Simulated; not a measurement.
# Sc3NIn, revPBE0: a self-consistent calculation at fixed positions

Program: an electronic-structure code (development build), plane waves with its own PAW datasets. The cell is a crystal's, with a point defect. It was generated, and needn't be a real material.

## Input

Lengths are in Å, energies in eV and positions fractional. Keys for the starting density, mixing and convergence are left out.

```yaml
crystal:
  lattice:
    - [4.401208, -0.019995, -0.035641]
    - [-0.019995, 4.363736, -0.016942]
    - [-0.035641, -0.016942, 4.459045]
  atoms:
    - { symbol: Sc, position: [0.01862, 0.001946, 0.018185] }
    - { symbol: "N", position: [0.474616, 0.492351, 0.504373] }
    - { symbol: Sc, position: [0.527816, 0.474629, 0.972663] }
    - { symbol: Sc, position: [0.011838, 0.510011, 0.482895] }
    - { symbol: In, position: [0.484624, 0.965876, 0.504212] }
kpoints:
  mp_grid: { grid: [3, 3, 3], shift: [0, 0, 0] }
magnetization:
  spin_polarized: false
scf:
  occupations: { method: methfessel_paxton, width: 0.0185 }
hamiltonian:
  pseudopotentials: { kind: paw }
  xc: revpbe0
basis:
  ecutwfc: 420
```

## Result

The hybrid ran on the mesh above. Its free energy and density were then corrected to a 4×4×4 mesh, by adding the change that a revPBE run showed between the two meshes.

- Free energy: -12406.4888 eV per cell, -2481.2978 eV per atom (its zero depends on the PAW datasets)
- Valence electrons: 51
- k-points at the start of the run: 14
- Spin: not polarised

Electrons near each atom are the smooth valence density's integral over a sphere (radii in Å: Sc 1.40, N 1.02, In 1.40). The spheres may overlap, only waves up to 11 Å⁻¹ are summed, and the values aren't ionic charges.

| Atom | Electrons |
|---|---|
| Sc 1 | 9.55 |
| N 2 | 5.02 |
| Sc 3 | 9.75 |
| Sc 4 | 9.82 |
| In 5 | 11.86 |

Long-wave Fourier components of the smooth valence density, as its integral over the cell times exp(-iG·r), in electrons:

| h k l | d, Å | Re | Im |
|---|---|---|---|
| 0 0 1 | 4.458 | -6.09 | -0.03 |
| 1 0 0 | 4.401 | -5.75 | -1.75 |
| 0 1 0 | 4.364 | -2.64 | 1.01 |
| 1 0 -1 | 3.158 | 5.28 | 5.11 |
| 0 1 -1 | 3.131 | 2.19 | -1.92 |
| 1 -1 0 | 3.113 | 1.73 | -1.37 |
| 1 0 1 | 3.107 | 4.63 | -0.64 |
| 0 1 1 | 3.106 | 2.61 | -4.02 |
| 1 1 0 | 3.084 | 2.47 | -1.64 |
| 1 -1 -1 | 2.559 | 18.9 | -4.25 |
| 1 1 -1 | 2.557 | 19.0 | -1.01 |
| 1 -1 1 | 2.545 | 19.2 | -2.66 |
| 1 1 1 | 2.517 | 18.8 | 0.62 |
| 0 0 2 | 2.229 | 21.5 | 1.07 |

This state isn't known to be the ground state.
